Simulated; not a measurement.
# PtBrOH, a composed functional: a self-consistent calculation at fixed positions

Program: an electronic-structure code (development build), plane waves with its own PAW datasets. The system is an isolated atom, molecule or cluster in a periodic box.

## Input

Lengths are in Å, energies in eV and positions fractional. Keys for the starting density, mixing and convergence are left out.

```yaml
crystal:
  lattice:
    - [13.974597, 0.0, 0.0]
    - [0.0, 13.974597, 0.0]
    - [0.0, 0.0, 13.974597]
  atoms:
    - { symbol: Pt, position: [0.5, 0.5, 0.5] }
    - { symbol: Br, position: [0.5, 0.5, 0.688203438] }
    - { symbol: O, position: [0.5, 0.5, 0.36215335] }
    - { symbol: H, position: [0.5, 0.562971406, 0.3328144] }
kpoints:
  mp_grid: { grid: [1, 1, 1], shift: [0.0, 0.0, 0.0] }
magnetization:
  spin_polarized: false
scf:
  occupations: { method: gaussian, width: 0.1545 }
  lower_state_search: "off"
hamiltonian:
  pseudopotentials: { kind: paw }
  xc: { exchange: r2scan, correlation: pbe }
basis:
  ecutwfc: 500
```

## Result

- Free energy: -15907.3989 eV per cell, -3976.8497 eV per atom (its zero depends on the PAW datasets)
- Energy extrapolated to zero smearing: -15907.3378 eV per cell
- Valence electrons: 32
- k-points at the start of the run: 1
- Spin: not polarised

Electrons near each atom are the smooth valence density's integral over a sphere (radii in Å: Pt 1.40, Br 1.40, O 0.95, H 0.66). The spheres may overlap, only waves up to 11 Å⁻¹ are summed, and the values aren't ionic charges.

| Atom | Electrons |
|---|---|
| Pt 1 | 16.69 |
| Br 2 | 5.95 |
| O 3 | 5.78 |
| H 4 | 1.04 |

Long-wave Fourier components of the smooth valence density, as its integral over the cell times exp(-iG·r), in electrons:

| h k l | d, Å | Re | Im |
|---|---|---|---|
| 0 0 1 | 13.975 | -24.4 | 1.00 |
| 0 1 0 | 13.975 | -31.0 | 0.27 |
| 1 0 0 | 13.975 | -31.1 | 0.00 |
| 0 1 1 | 9.882 | 23.9 | -1.00 |
| 0 1 -1 | 9.882 | 23.5 | 0.69 |
| 1 0 1 | 9.882 | 23.7 | -0.82 |
| 1 0 -1 | 9.882 | 23.7 | 0.82 |
| 1 1 0 | 9.882 | 30.2 | -0.26 |
| 1 -1 0 | 9.882 | 30.2 | 0.26 |
| 1 1 1 | 8.068 | -23.3 | 0.84 |
| 1 1 -1 | 8.068 | -22.9 | -0.54 |
| 1 -1 1 | 8.068 | -22.9 | 0.54 |
| 1 -1 -1 | 8.068 | -23.3 | -0.84 |
| 0 0 2 | 6.987 | 10.6 | 2.11 |

This state isn't known to be the ground state.
